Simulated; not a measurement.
# Hf4Zn8, r2SCAN: a self-consistent calculation at fixed positions

Program: an electronic-structure code (development build), plane waves with its own PAW datasets. The cell is a slab in vacuum. It was generated, and needn't be a real material.

## Input

Lengths are in Å, energies in eV and positions fractional. Keys for the starting density, mixing and convergence are left out.

```yaml
crystal:
  lattice:
    - [5.138123, 0.0, 0.0]
    - [2.58191, -4.685643, 0.0]
    - [0.0, 0.0, 24.94271695]
  atoms:
    - { symbol: Hf, position: [0.339101, 0.361279, 0.48981391] }
    - { symbol: Hf, position: [0.720563, 0.71347, 0.65921916] }
    - { symbol: Hf, position: [0.309606, 0.292245, 0.3599245] }
    - { symbol: Hf, position: [0.70247, 0.702592, 0.52282965] }
    - { symbol: Zn, position: [0.787604, 0.827052, 0.41209375] }
    - { symbol: Zn, position: [0.168411, 0.189129, 0.59121546] }
    - { symbol: Zn, position: [0.648955, 0.626812, 0.34078084] }
    - { symbol: Zn, position: [0.035451, 0.955224, 0.51028963] }
    - { symbol: Zn, position: [0.325477, 0.845895, 0.42460829] }
    - { symbol: Zn, position: [0.689443, 0.184646, 0.59817986] }
    - { symbol: Zn, position: [0.846883, 0.335581, 0.42150123] }
    - { symbol: Zn, position: [0.215194, 0.643397, 0.59332409] }
kpoints:
  mp_grid: { grid: [4, 4, 1], shift: [0.5, 0.0, 0.0] }
magnetization:
  spin_polarized: false
scf:
  occupations: { method: fermi_dirac, width: 0.0487 }
  lower_state_search: "off"
hamiltonian:
  pseudopotentials: { kind: paw }
  xc: r2scan
efield:
  axis: 3
  dipole_correction: true
basis:
  ecutwfc: 500
```

## Result

- Free energy: -89531.6849 eV per cell, -7460.9737 eV per atom (its zero depends on the PAW datasets)
- Energy extrapolated to zero smearing: -89531.6425 eV per cell
- Valence electrons: 200
- k-points at the start of the run: 8
- Spin: not polarised

Electrons near each atom are the smooth valence density's integral over a sphere (radii in Å: Hf 1.40, Zn 1.40). The spheres may overlap, only waves up to 11 Å⁻¹ are summed, and the values aren't ionic charges.

| Atom | Electrons |
|---|---|
| Hf 1 | 23.87 |
| Hf 2 | 23.62 |
| Hf 3 | 23.72 |
| Hf 4 | 23.88 |
| Zn 5 | 11.52 |
| Zn 6 | 11.33 |
| Zn 7 | 11.31 |
| Zn 8 | 11.51 |
| Zn 9 | 11.51 |
| Zn 10 | 11.34 |
| Zn 11 | 11.48 |
| Zn 12 | 11.40 |

Long-wave Fourier components of the smooth valence density, as its integral over the cell times exp(-iG·r), in electrons:

| h k l | d, Å | Re | Im |
|---|---|---|---|
| 0 0 1 | 24.943 | -161 | -2.79 |
| 0 0 2 | 12.471 | 72.6 | 4.23 |
| 0 0 3 | 8.314 | 4.59 | -2.64 |
| 0 0 4 | 6.236 | -29.0 | -2.43 |
| 0 0 5 | 4.989 | 6.23 | 8.50 |
| 0 1 0 | 4.686 | -21.2 | 12.2 |
| 0 1 1 | 4.605 | -6.21 | -2.21 |
| 0 1 -1 | 4.605 | 35.2 | -12.3 |
| 1 1 0 | 4.511 | -43.3 | -1.14 |
| 1 0 0 | 4.500 | -18.3 | 9.05 |
| 1 1 1 | 4.439 | 30.8 | -1.81 |
| 1 1 -1 | 4.439 | 26.4 | -3.23 |
| 1 0 1 | 4.429 | -7.76 | 5.33 |
| 1 0 -1 | 4.429 | 31.6 | -10.6 |

This state isn't known to be the ground state.
